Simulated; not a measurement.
# CrAs, PBE +U: a self-consistent calculation at fixed positions

Program: an electronic-structure code (development build), plane waves with its own PAW datasets. The cell is a known structure type with other elements put in, at an estimated volume. It was generated, and needn't be a real material.

## Input

Lengths are in Å, energies in eV and positions fractional. Keys for the starting density, mixing and convergence are left out.

```yaml
crystal:
  lattice:
    - [0.0, 2.59390695, 2.59390695]
    - [2.59390695, 0.0, 2.59390695]
    - [2.59390695, 2.59390695, 0.0]
  atoms:
    - { symbol: Cr, position: [0.0, 0.0, 0.0], spin: -0.12 }
    - { symbol: As, position: [0.5, 0.5, 0.5] }
kpoints:
  mp_grid: { grid: [6, 6, 6], shift: [0.0, 0.0, 0.0] }
magnetization:
  spin_polarized: true
scf:
  occupations: { method: fermi_dirac, width: 0.0436 }
hamiltonian:
  pseudopotentials: { kind: paw }
  xc: pbe
  hubbard:
    projectors: all-electron-ortho-atomic
    sites: [{ species: Cr, l: d, u_eff: 3.36 }]
basis:
  ecutwfc: 420
```

## Result

- Free energy: -8231.9733 eV per cell, -4115.9866 eV per atom (its zero depends on the PAW datasets)
- Energy extrapolated to zero smearing: -8231.9693 eV per cell
- Valence electrons: 29
- k-points at the start of the run: 16
- Spin: collinear
- Total spin moment of the cell: about -3.3 μB

Electrons near each atom are the smooth valence density's integral over a sphere (radii in Å: Cr 1.40, As 1.40). The spheres may overlap, only waves up to 11 Å⁻¹ are summed, and the values aren't ionic charges. The spin moments are the program's own, from other spheres that don't overlap.

| Atom | Electrons | Spin moment, μB |
|---|---|---|
| Cr 1 | 13.23 | -3.38 |
| As 2 | 14.23 | 0.31 |

Eigenvalues of the Hubbard occupation matrices (spin up; spin down):

- Cr 1 3d: 0.05 0.05 0.05 0.20 0.20; 0.70 0.70 0.98 0.98 0.98

Long-wave Fourier components of the smooth valence density, as the integral over the cell of the density times exp(-iG·r), in electrons:

| h k l | d, Å | Re | Im |
|---|---|---|---|
| 0 1 0 | 2.995 | -0.69 | 0.00 |
| 1 0 0 | 2.995 | -0.69 | 0.00 |
| 1 1 1 | 2.995 | -0.69 | 0.00 |
| 0 0 1 | 2.995 | -0.69 | 0.00 |
| 0 1 1 | 2.594 | 17.5 | 0.00 |
| 1 0 1 | 2.594 | 17.5 | 0.00 |
| 1 1 0 | 2.594 | 17.5 | 0.00 |
| 1 -1 0 | 1.834 | 12.6 | 0.00 |
| 0 1 -1 | 1.834 | 12.6 | 0.00 |
| 1 0 -1 | 1.834 | 12.6 | 0.00 |
| 1 2 1 | 1.834 | 12.6 | 0.00 |
| 2 1 1 | 1.834 | 12.6 | 0.00 |
| 1 1 2 | 1.834 | 12.6 | 0.00 |
| 0 2 1 | 1.564 | -0.48 | 0.00 |

This state isn't known to be the ground state.
